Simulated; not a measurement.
# Sc3TaO6, HSE06: a self-consistent calculation at fixed positions

Program: an electronic-structure code (development build), plane waves with its own PAW datasets. The cell is a known structure type with other elements put in, at an estimated volume. It was generated, and needn't be a real material.

## Input

Lengths are in Å, energies in eV and positions fractional. Keys for the starting density, mixing and convergence are left out.

```yaml
crystal:
  lattice:
    - [0.0, 3.782403, 3.782403]
    - [3.782403, 0.0, 3.782403]
    - [3.782403, 3.782403, 0.0]
  atoms:
    - { symbol: Sc, position: [0.5, 0.5, 0.5] }
    - { symbol: Ta, position: [0.0, 0.0, 0.0] }
    - { symbol: O, position: [0.75, 0.25, 0.25] }
    - { symbol: O, position: [0.25, 0.75, 0.25] }
    - { symbol: O, position: [0.25, 0.75, 0.75] }
    - { symbol: O, position: [0.75, 0.25, 0.75] }
    - { symbol: O, position: [0.25, 0.25, 0.75] }
    - { symbol: O, position: [0.75, 0.75, 0.25] }
    - { symbol: Sc, position: [0.25, 0.25, 0.25] }
    - { symbol: Sc, position: [0.75, 0.75, 0.75] }
kpoints:
  mp_grid: { grid: [3, 3, 3], shift: [0, 0, 0] }
magnetization:
  spin_polarized: false
scf:
  occupations: { method: fermi_dirac }
hamiltonian:
  pseudopotentials: { kind: paw }
  xc: hse06
total_charge: -1
basis:
  ecutwfc: 420
```

## Result

The hybrid ran on the mesh above. Its free energy and density were then corrected to a 4×4×4 mesh, by adding the change that a PBE run showed between the two meshes.

- Free energy: -19737.3323 eV per cell, -1973.7332 eV per atom (its zero depends on the PAW datasets)
- Valence electrons: 83
- k-points at the start of the run: 4
- Spin: not polarised

Electrons near each atom are the smooth valence density's integral over a sphere (radii in Å: Sc 1.40, Ta 1.40, O 0.95). The spheres may overlap, only waves up to 11 Å⁻¹ are summed, and the values aren't ionic charges.

| Atom | Electrons |
|---|---|
| Sc 1 | 11.89 |
| Ta 2 | 13.13 |
| O 3 | 5.93 |
| O 4 | 5.93 |
| O 5 | 5.93 |
| O 6 | 5.93 |
| O 7 | 5.93 |
| O 8 | 5.93 |
| Sc 9 | 9.43 |
| Sc 10 | 9.43 |

Long-wave Fourier components of the smooth valence density, as its integral over the cell times exp(-iG·r), in electrons:

| h k l | d, Å | Re | Im |
|---|---|---|---|
| 0 0 1 | 4.367 | 0.81 | 0.00 |
| 0 1 0 | 4.367 | 0.81 | 0.00 |
| 1 0 0 | 4.367 | 0.81 | 0.00 |
| 1 1 1 | 4.367 | 0.81 | 0.00 |
| 0 1 1 | 3.782 | 11.0 | 0.00 |
| 1 0 1 | 3.782 | 11.0 | 0.00 |
| 1 1 0 | 3.782 | 11.0 | 0.00 |
| 0 1 -1 | 2.675 | 14.5 | 0.00 |
| 1 0 -1 | 2.675 | 14.5 | 0.00 |
| 1 1 2 | 2.675 | 14.5 | 0.00 |
| 1 2 1 | 2.675 | 14.5 | 0.00 |
| 1 -1 0 | 2.675 | 14.5 | 0.00 |
| 2 1 1 | 2.675 | 14.5 | 0.00 |
| 0 1 2 | 2.281 | -0.40 | 0.00 |

This state isn't known to be the ground state.
